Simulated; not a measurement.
# Sn2O4, PBEsol: a self-consistent calculation at fixed positions

Program: an electronic-structure code (development build), plane waves with its own PAW datasets. The cell matches entry 1000062 of the Crystallography Open Database, at 1.040 times its volume per atom.

## Input

Lengths are in Å, energies in eV and positions fractional. Keys for the starting density, mixing and convergence are left out.

```yaml
crystal:
  lattice:
    - [4.8003563, 0.0, 0.0]
    - [0.0, 4.8003563, 0.0]
    - [0.0, 0.0, 3.22843718]
  atoms:
    - { symbol: Sn, position: [0.0, 0.0, 0.0] }
    - { symbol: Sn, position: [0.5, 0.5, 0.5] }
    - { symbol: O, position: [0.3071, 0.3071, 0.0] }
    - { symbol: O, position: [0.1929, 0.8071, 0.5] }
    - { symbol: O, position: [0.6929, 0.6929, 0.0] }
    - { symbol: O, position: [0.8071, 0.1929, 0.5] }
kpoints:
  mp_grid: { grid: [4, 4, 6], shift: [0.5, 0.5, 0.0] }
magnetization:
  spin_polarized: false
scf:
  occupations: { method: cold, width: 0.0141 }
  lower_state_search: "off"
hamiltonian:
  pseudopotentials: { kind: paw }
  xc: pbesol
basis:
  ecutwfc: 420
```

## Result

- Free energy: -14143.0542 eV per cell, -2357.1757 eV per atom (its zero depends on the PAW datasets)
- Energy extrapolated to zero smearing: -14143.0542 eV per cell
- Valence electrons: 52
- k-points at the start of the run: 12
- Spin: not polarised

Electrons near each atom are the smooth valence density's integral over a sphere (radii in Å: Sn 1.40, O 0.95). The spheres may overlap, only waves up to 11 Å⁻¹ are summed, and the values aren't ionic charges.

| Atom | Electrons |
|---|---|
| Sn 1 | 12.63 |
| Sn 2 | 12.63 |
| O 3 | 5.72 |
| O 4 | 5.72 |
| O 5 | 5.72 |
| O 6 | 5.72 |

Long-wave Fourier components of the smooth valence density, as its integral over the cell times exp(-iG·r), in electrons:

| h k l | d, Å | Re | Im |
|---|---|---|---|
| 1 1 0 | 3.394 | 19.9 | 0.00 |
| 1 -1 0 | 3.394 | 19.9 | 0.00 |
| 0 1 1 | 2.679 | 8.76 | 0.00 |
| 0 1 -1 | 2.679 | 8.76 | 0.00 |
| 1 0 1 | 2.679 | 8.76 | 0.00 |
| 1 0 -1 | 2.679 | 8.76 | 0.00 |
| 0 2 0 | 2.400 | 2.00 | 0.00 |
| 2 0 0 | 2.400 | 2.00 | 0.00 |
| 1 1 1 | 2.339 | -12.9 | 0.00 |
| 1 1 -1 | 2.339 | -12.9 | 0.00 |
| 1 -1 1 | 2.339 | 12.9 | 0.00 |
| 1 -1 -1 | 2.339 | 12.9 | 0.00 |
| 1 2 0 | 2.147 | 8.17 | 0.00 |
| 1 -2 0 | 2.147 | -8.17 | 0.00 |

This state isn't known to be the ground state.
